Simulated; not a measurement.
# Y4Ni4Ge4, a composed functional: a self-consistent calculation at fixed positions

Program: an electronic-structure code (development build), plane waves with its own PAW datasets. The cell is a slab in vacuum. It was generated, and needn't be a real material.

## Input

Lengths are in Å, energies in eV and positions fractional. Keys for the starting density, mixing and convergence are left out.

```yaml
crystal:
  lattice:
    - [4.305204, 0.0, 0.0]
    - [0.031833, 7.507553, 0.0]
    - [0.0, 0.0, 19.660053]
  atoms:
    - { symbol: "Y", position: [0.238439, 0.721875, 0.330803] }
    - { symbol: "Y", position: [0.727437, 0.222324, 0.136895] }
    - { symbol: "Y", position: [0.25137, 0.835618, 0.154081] }
    - { symbol: "Y", position: [0.776204, 0.323608, 0.336263] }
    - { symbol: Ni, position: [0.274808, 0.44824, 0.088122] }
    - { symbol: Ni, position: [0.769258, 0.949697, 0.01504] }
    - { symbol: Ni, position: [0.25033, 0.079391, 0.282534] }
    - { symbol: Ni, position: [0.727923, 0.575274, 0.198182] }
    - { symbol: Ge, position: [0.199743, 0.122814, 0.040382] }
    - { symbol: Ge, position: [0.732543, 0.624126, 0.070107] }
    - { symbol: Ge, position: [0.255115, 0.400021, 0.217394] }
    - { symbol: Ge, position: [0.779209, 0.888735, 0.257872] }
kpoints:
  mp_grid: { grid: [4, 3, 1], shift: [0.5, 0.0, 0.0] }
magnetization:
  spin_polarized: false
scf:
  occupations: { method: fermi_dirac, width: 0.0723 }
  lower_state_search: "off"
hamiltonian:
  pseudopotentials: { kind: paw }
  xc: { exchange: r2scan, correlation: pbesol }
basis:
  ecutwfc: 500
```

## Result

- Free energy: -56097.8867 eV per cell, -4674.8239 eV per atom (its zero depends on the PAW datasets)
- Energy extrapolated to zero smearing: -56097.7806 eV per cell
- Valence electrons: 172
- k-points at the start of the run: 6
- Spin: not polarised

Electrons near each atom are the smooth valence density's integral over a sphere (radii in Å: Y 1.40, Ni 1.38, Ge 1.40). The spheres may overlap, only waves up to 11 Å⁻¹ are summed, and the values aren't ionic charges.

| Atom | Electrons |
|---|---|
| Y 1 | 8.77 |
| Y 2 | 8.84 |
| Y 3 | 8.81 |
| Y 4 | 8.65 |
| Ni 5 | 17.52 |
| Ni 6 | 17.21 |
| Ni 7 | 17.45 |
| Ni 8 | 17.60 |
| Ge 9 | 12.92 |
| Ge 10 | 12.86 |
| Ge 11 | 13.03 |
| Ge 12 | 13.11 |

Long-wave Fourier components of the smooth valence density, as its integral over the cell times exp(-iG·r), in electrons:

| h k l | d, Å | Re | Im |
|---|---|---|---|
| 0 0 1 | 19.660 | 65.6 | -118 |
| 0 0 2 | 9.830 | -25.6 | -45.4 |
| 0 1 0 | 7.508 | -0.11 | -0.13 |
| 0 1 1 | 7.014 | -0.81 | 9.02 |
| 0 1 -1 | 7.014 | -0.91 | -7.78 |
| 0 0 3 | 6.553 | 19.0 | -3.07 |
| 0 1 2 | 5.966 | 10.4 | 21.4 |
| 0 1 -2 | 5.966 | 8.56 | -24.8 |
| 0 1 3 | 4.937 | 32.9 | 13.0 |
| 0 1 -3 | 4.937 | 41.6 | -19.6 |
| 0 0 4 | 4.915 | 23.3 | -36.9 |
| 1 0 0 | 4.305 | 1.95 | -0.12 |
| 1 0 1 | 4.205 | -6.09 | 7.99 |
| 1 0 -1 | 4.205 | 5.56 | 7.13 |

This state isn't known to be the ground state.
